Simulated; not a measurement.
# BiMnO3, a composed functional: a self-consistent calculation at fixed positions

Program: an electronic-structure code (development build), plane waves with its own PAW datasets. The cell is a known structure type with other elements put in, at an estimated volume. It was generated, and needn't be a real material.

## Input

Lengths are in Å, energies in eV and positions fractional. Keys for the starting density, mixing and convergence are left out.

```yaml
crystal:
  lattice:
    - [3.77445315, 0.0, 0.0]
    - [0.0, 3.77445315, 0.0]
    - [0.0, 0.0, 4.61463388]
  atoms:
    - { symbol: Bi, position: [0.0, 0.0, 0.0] }
    - { symbol: Mn, position: [0.5, 0.5, 0.5677], spin: 3.15 }
    - { symbol: O, position: [0.5, 0.5, 0.2087] }
    - { symbol: O, position: [0.5, 0.0, 0.6919] }
    - { symbol: O, position: [0.0, 0.5, 0.6919] }
  symmetry: { detect: false, time_reversal: true }
kpoints:
  mp_grid: { grid: [3, 3, 2], shift: [0, 0, 0] }
magnetization:
  spin_polarized: true
scf:
  occupations: { method: gaussian, width: 0.0902 }
hamiltonian:
  pseudopotentials: { kind: paw }
  xc:
    exchange: pbe
    correlation: pbe
    exx: [{ coeff: 0.151, omega: 0.894 }, { coeff: 0.059 }]
basis:
  ecutwfc: 420
```

## Result

- Free energy: -17996.9257 eV per cell, -3599.3851 eV per atom (its zero depends on the PAW datasets)
- Energy extrapolated to zero smearing: -17996.9252 eV per cell
- Valence electrons: 48
- k-points at the start of the run: 10
- Spin: collinear
- Total spin moment of the cell: about 3.9 μB

Electrons near each atom are the smooth valence density's integral over a sphere (radii in Å: Bi 1.40, Mn 1.40, O 0.95). The spheres may overlap, only waves up to 11 Å⁻¹ are summed, and the values aren't ionic charges. The spin moments are the program's own, from other spheres that don't overlap.

| Atom | Electrons | Spin moment, μB |
|---|---|---|
| Bi 1 | 12.56 | 0.02 |
| Mn 2 | 15.73 | 2.83 |
| O 3 | 5.73 | 0.06 |
| O 4 | 5.71 | 0.02 |
| O 5 | 5.71 | 0.00 |

Long-wave Fourier components of the smooth valence density, as the integral over the cell of the density times exp(-iG·r), in electrons:

| h k l | d, Å | Re | Im |
|---|---|---|---|
| 0 0 1 | 4.615 | -2.89 | 9.92 |
| 0 1 0 | 3.775 | -7.02 | 0.00 |
| 1 0 0 | 3.775 | -7.04 | 0.00 |
| 0 1 1 | 2.922 | 15.7 | 0.11 |
| 0 1 -1 | 2.922 | 15.7 | -0.11 |
| 1 0 1 | 2.922 | 15.7 | 0.10 |
| 1 0 -1 | 2.922 | 15.7 | -0.10 |
| 1 1 0 | 2.669 | 12.3 | 0.00 |
| 1 -1 0 | 2.669 | 12.3 | 0.00 |
| 1 1 1 | 2.310 | 1.37 | -6.76 |
| 1 1 -1 | 2.310 | 1.37 | 6.76 |
| 1 -1 1 | 2.310 | 1.37 | -6.76 |
| 1 -1 -1 | 2.310 | 1.37 | 6.76 |
| 0 0 2 | 2.307 | 2.73 | -13.1 |

This state isn't known to be the ground state.
